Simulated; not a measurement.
# B2Br6, PBE: a self-consistent calculation at fixed positions

Program: an electronic-structure code (development build), plane waves with its own PAW datasets. The cell matches entry 1511460 of the Crystallography Open Database, at 0.985 times its volume per atom.

## Input

Lengths are in Å, energies in eV and positions fractional. Keys for the starting density, mixing and convergence are left out.

```yaml
crystal:
  lattice:
    - [6.397421, 0.0, 0.0]
    - [-3.19871, 5.540329, 0.0]
    - [0.0, 0.0, 6.811486]
  atoms:
    - { symbol: B, position: [0.3333, 0.6667, 0.25] }
    - { symbol: B, position: [0.6666, 0.3333, 0.75] }
    - { symbol: Br, position: [0.04715, 0.36314, 0.25] }
    - { symbol: Br, position: [0.68401, 0.04715, 0.75] }
    - { symbol: Br, position: [0.63686, 0.68401, 0.25] }
    - { symbol: Br, position: [0.95285, 0.63686, 0.75] }
    - { symbol: Br, position: [0.31599, 0.95285, 0.25] }
    - { symbol: Br, position: [0.36314, 0.31599, 0.75] }
kpoints:
  mp_grid: { grid: [3, 3, 3], shift: [0.0, 0.0, 0.5] }
magnetization:
  spin_polarized: false
scf:
  occupations: { method: fermi_dirac }
  lower_state_search: "off"
hamiltonian:
  pseudopotentials: { kind: paw }
  xc: pbe
basis:
  ecutwfc: 420
```

## Result

- Free energy: -17014.8577 eV per cell, -2126.8572 eV per atom (its zero depends on the PAW datasets)
- Energy extrapolated to zero smearing: -17014.8577 eV per cell
- Valence electrons: 48
- k-points at the start of the run: 10
- Spin: not polarised

Electrons near each atom are the smooth valence density's integral over a sphere (radii in Å: B 1.15, Br 1.40). The spheres may overlap, only waves up to 11 Å⁻¹ are summed, and the values aren't ionic charges.

| Atom | Electrons |
|---|---|
| B 1 | 3.16 |
| B 2 | 3.16 |
| Br 3 | 6.21 |
| Br 4 | 6.21 |
| Br 5 | 6.21 |
| Br 6 | 6.21 |
| Br 7 | 6.21 |
| Br 8 | 6.21 |

Long-wave Fourier components of the smooth valence density, as its integral over the cell times exp(-iG·r), in electrons:

| h k l | d, Å | Re | Im |
|---|---|---|---|
| 1 0 0 | 5.540 | -3.31 | 0.00 |
| 0 1 0 | 5.540 | -3.31 | 0.00 |
| 1 -1 0 | 5.540 | -3.31 | 0.00 |
| 1 0 1 | 4.298 | -7.34 | 0.00 |
| 1 0 -1 | 4.298 | 7.34 | 0.00 |
| 0 1 1 | 4.298 | 7.34 | 0.00 |
| 0 1 -1 | 4.298 | -7.34 | 0.00 |
| 1 -1 1 | 4.298 | 7.34 | 0.00 |
| 1 -1 -1 | 4.298 | -7.34 | 0.00 |
| 0 0 2 | 3.406 | -23.8 | 0.00 |
| 1 1 0 | 3.199 | -6.15 | 0.00 |
| 2 -1 0 | 3.199 | -6.15 | 0.00 |
| 1 -2 0 | 3.199 | -6.15 | 0.00 |
| 1 0 2 | 2.901 | 1.82 | 0.00 |

This state isn't known to be the ground state.
